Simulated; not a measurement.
# CrO2H, PBE: a self-consistent calculation at fixed positions

Program: an electronic-structure code (development build), plane waves with its own PAW datasets. The cell matches entry 9012133 of the Crystallography Open Database, at 0.978 times its volume per atom.

## Input

Lengths are in Å, energies in eV and positions fractional. Keys for the starting density, mixing and convergence are left out.

```yaml
crystal:
  lattice:
    - [1.48131355, 0.85524146, 4.459652]
    - [-1.48131355, 0.85524146, 4.459652]
    - [0.0, -1.710473, 4.459652]
  atoms:
    - { symbol: Cr, position: [0.0, 0.0, 0.0], spin: 3, spin_axis: [1.0, 0.0, 0.0] }
    - { symbol: O, position: [0.6, 0.6, 0.6] }
    - { symbol: O, position: [0.4091, 0.4091, 0.4091] }
    - { symbol: H, position: [0.4868, 0.4868, 0.4868] }
kpoints:
  mp_grid: { grid: [7, 7, 7], shift: [0.5, 0.5, 0.5] }
magnetization:
  noncollinear: true
  spin_orbit: false
  spin_spiral: { q: [0.0, 0.0, 0.5] }
scf:
  occupations: { method: fermi_dirac }
hamiltonian:
  pseudopotentials: { kind: paw }
  xc: pbe
basis:
  ecutwfc: 420
```

## Result

- Free energy: -4529.9334 eV per cell, -1132.4833 eV per atom (its zero depends on the PAW datasets)
- Energy extrapolated to zero smearing: -4529.9334 eV per cell
- Valence electrons: 27
- k-points at the start of the run: 100
- Spin: spinor wavefunctions

Electrons near each atom are the smooth valence density's integral over a sphere (radii in Å: Cr 1.40, O 0.95, H 0.66). The spheres may overlap, only waves up to 11 Å⁻¹ are summed, and the values aren't ionic charges. The spin moments are the program's own, under a smooth weight round each atom that overlaps its neighbours', so an atom can show some of a neighbour's spin and they needn't add up to the total. Each is in the spiral's frame at its atom.

| Atom | Electrons | Spin moment (x, y, z), μB |
|---|---|---|
| Cr 1 | 14.39 | 2.47, 0.00, 0.00 |
| O 2 | 5.80 | 0.05, 0.14, 0.00 |
| O 3 | 5.92 | 0.03, -0.12, 0.00 |
| H 4 | 0.91 | 0.00, 0.00, 0.00 |

Long-wave Fourier components of the smooth valence density, as the integral over the cell of the density times exp(-iG·r), in electrons:

| h k l | d, Å | Re | Im |
|---|---|---|---|
| 1 1 1 | 4.460 | 13.0 | -0.35 |
| 0 0 1 | 2.520 | 1.31 | 0.17 |
| 0 1 0 | 2.520 | 1.30 | 0.16 |
| 1 0 0 | 2.520 | 1.30 | 0.16 |
| 1 1 0 | 2.396 | 11.0 | -0.10 |
| 0 1 1 | 2.396 | 11.0 | -0.10 |
| 1 0 1 | 2.396 | 11.0 | -0.10 |
| 2 2 2 | 2.230 | 1.53 | 1.23 |
| 1 1 2 | 2.036 | 2.54 | 0.66 |
| 1 2 1 | 2.036 | 2.53 | 0.67 |
| 2 1 1 | 2.036 | 2.53 | 0.67 |
| 2 2 1 | 1.852 | 11.2 | -0.92 |
| 1 2 2 | 1.852 | 11.2 | -0.92 |
| 2 1 2 | 1.852 | 11.2 | -0.92 |

This state isn't known to be the ground state.
